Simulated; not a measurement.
# Hf4CuSi4, PBE: a self-consistent calculation at fixed positions

Program: an electronic-structure code (development build), plane waves with its own PAW datasets. The cell is strained, with displaced atoms. It was generated, and needn't be a real material.

## Input

Lengths are in Å, energies in eV and positions fractional. Keys for the starting density, mixing and convergence are left out.

```yaml
crystal:
  lattice:
    - [0.000596, 3.662999, -0.057591]
    - [4.961755, -1.830728, 0.145512]
    - [-2.140817, 1.95615, -8.285464]
  atoms:
    - { symbol: Hf, position: [0.097373, 0.847883, 0.620025] }
    - { symbol: Hf, position: [0.898862, 0.16751, 0.371442] }
    - { symbol: Hf, position: [0.733368, 0.347668, 0.847146] }
    - { symbol: Hf, position: [0.239099, 0.637008, 0.161789] }
    - { symbol: Cu, position: [0.994402, 0.000422, 0.99651] }
    - { symbol: Si, position: [0.384348, 0.382556, 0.619293] }
    - { symbol: Si, position: [0.610734, 0.61057, 0.386082] }
    - { symbol: Si, position: [0.463146, 0.776524, 0.847603] }
    - { symbol: Si, position: [0.529899, 0.220173, 0.154649] }
kpoints:
  mp_grid: { grid: [5, 4, 3], shift: [0.0, 0.0, 0.5] }
magnetization:
  spin_polarized: false
scf:
  occupations: { method: gaussian, width: 0.1029 }
  lower_state_search: "off"
hamiltonian:
  pseudopotentials: { kind: paw }
  xc: pbe
basis:
  ecutwfc: 420
```

## Result

- Free energy: -72060.1808 eV per cell, -8006.6868 eV per atom (its zero depends on the PAW datasets)
- Energy extrapolated to zero smearing: -72060.1712 eV per cell
- Valence electrons: 139
- k-points at the start of the run: 31
- Spin: not polarised

Electrons near each atom are the smooth valence density's integral over a sphere (radii in Å: Hf 1.40, Cu 1.40, Si 1.40). The spheres may overlap, only waves up to 11 Å⁻¹ are summed, and the values aren't ionic charges.

| Atom | Electrons |
|---|---|
| Hf 1 | 24.06 |
| Hf 2 | 24.09 |
| Hf 3 | 24.04 |
| Hf 4 | 24.06 |
| Cu 5 | 19.01 |
| Si 6 | 3.77 |
| Si 7 | 3.82 |
| Si 8 | 3.80 |
| Si 9 | 3.87 |

Long-wave Fourier components of the smooth valence density, as its integral over the cell times exp(-iG·r), in electrons:

| h k l | d, Å | Re | Im |
|---|---|---|---|
| 0 0 1 | 8.201 | 9.23 | -1.23 |
| 0 1 0 | 4.774 | 10.7 | -2.55 |
| 0 1 -1 | 4.726 | -12.1 | -4.33 |
| 0 0 2 | 4.101 | -0.67 | 1.66 |
| 0 1 1 | 3.708 | -8.93 | 1.42 |
| 0 1 -2 | 3.642 | -30.5 | 0.85 |
| 1 -1 1 | 3.425 | 41.8 | 3.44 |
| 1 0 0 | 3.404 | 40.0 | 0.75 |
| 1 0 1 | 3.310 | -20.4 | -1.23 |
| 1 -1 0 | 3.257 | -13.7 | -0.67 |
| 1 -1 2 | 3.073 | 9.34 | -3.38 |
| 1 0 -1 | 3.000 | 7.41 | 3.96 |
| 1 0 2 | 2.818 | -35.6 | -1.01 |
| 0 1 2 | 2.759 | 70.5 | 0.51 |

This state isn't known to be the ground state.
